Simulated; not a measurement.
# Na10S2Co2O4, PBE: a self-consistent calculation at fixed positions

Program: an electronic-structure code (development build), plane waves with its own PAW datasets. The cell is a slab in vacuum. It was generated, and needn't be a real material.

## Input

Lengths are in Å, energies in eV and positions fractional. Keys for the starting density, mixing and convergence are left out.

```yaml
crystal:
  lattice:
    - [8.96731, 0.0, 0.0]
    - [-0.2433, 4.932301, 0.0]
    - [0.0, 0.0, 15.579963]
  atoms:
    - { symbol: Na, position: [0.530831, 0.007341, 0.028993] }
    - { symbol: Na, position: [0.781645, 0.016282, 0.272527] }
    - { symbol: S, position: [0.654205, 0.505405, 0.150425] }
    - { symbol: S, position: [0.90217, 0.530682, 0.395061] }
    - { symbol: Na, position: [0.962633, 0.508873, 0.212137] }
    - { symbol: Na, position: [0.212993, 0.521857, 0.455076] }
    - { symbol: Na, position: [0.836034, 0.008033, 0.091692] }
    - { symbol: Na, position: [0.084985, 0.015691, 0.334711] }
    - { symbol: Na, position: [0.345854, 0.506327, 0.088481] }
    - { symbol: Na, position: [0.601642, 0.513154, 0.331515] }
    - { symbol: Na, position: [0.469554, 0.017627, 0.21037] }
    - { symbol: Na, position: [0.726775, 0.027187, 0.454732] }
    - { symbol: Co, position: [0.152855, 0.003719, 0.149766] }
    - { symbol: Co, position: [0.404457, 0.023565, 0.391017] }
    - { symbol: O, position: [0.990475, 0.011191, 0.203701] }
    - { symbol: O, position: [0.241263, 0.024677, 0.447914] }
    - { symbol: O, position: [0.318025, 0.004296, 0.098228] }
    - { symbol: O, position: [0.570855, 0.022581, 0.340561] }
kpoints:
  mp_grid: { grid: [2, 4, 1], shift: [0.5, 0.0, 0.0] }
magnetization:
  spin_polarized: false
scf:
  occupations: { method: fermi_dirac }
  lower_state_search: "off"
hamiltonian:
  pseudopotentials: { kind: paw }
  xc: pbe
basis:
  ecutwfc: 420
```

## Result

- Free energy: -29195.1504 eV per cell, -1621.9528 eV per atom (its zero depends on the PAW datasets)
- Energy extrapolated to zero smearing: -29194.8492 eV per cell
- Valence electrons: 160
- k-points at the start of the run: 4
- Spin: not polarised

Electrons near each atom are the smooth valence density's integral over a sphere (radii in Å: Na 1.40, S 1.32, Co 1.39, O 0.95). The spheres may overlap, only waves up to 11 Å⁻¹ are summed, and the values aren't ionic charges.

| Atom | Electrons |
|---|---|
| Na 1 | 8.30 |
| Na 2 | 8.50 |
| S 3 | 5.21 |
| S 4 | 5.22 |
| Na 5 | 8.31 |
| Na 6 | 8.22 |
| Na 7 | 8.31 |
| Na 8 | 8.42 |
| Na 9 | 8.26 |
| Na 10 | 8.32 |
| Na 11 | 8.45 |
| Na 12 | 8.25 |
| Co 13 | 17.88 |
| Co 14 | 17.77 |
| O 15 | 5.74 |
| O 16 | 5.61 |
| O 17 | 5.70 |
| O 18 | 5.73 |

Long-wave Fourier components of the smooth valence density, as its integral over the cell times exp(-iG·r), in electrons:

| h k l | d, Å | Re | Im |
|---|---|---|---|
| 0 0 1 | 15.580 | -5.87 | -106 |
| 1 0 0 | 8.956 | -10.1 | -11.7 |
| 0 0 2 | 7.790 | -5.13 | 0.58 |
| 1 0 1 | 7.765 | -0.83 | -0.03 |
| 1 0 -1 | 7.765 | 6.27 | -0.78 |
| 1 0 2 | 5.878 | -22.8 | -28.1 |
| 1 0 -2 | 5.878 | -7.29 | 1.90 |
| 0 0 3 | 5.193 | -10.7 | -44.0 |
| 0 1 0 | 4.932 | 58.0 | -5.71 |
| 0 1 1 | 4.702 | -1.32 | -36.8 |
| 0 1 -1 | 4.702 | 6.39 | 40.3 |
| 1 0 3 | 4.493 | -47.0 | 32.5 |
| 1 0 -3 | 4.493 | -1.08 | -0.64 |
| 2 0 0 | 4.478 | -0.56 | 0.50 |

This state isn't known to be the ground state.
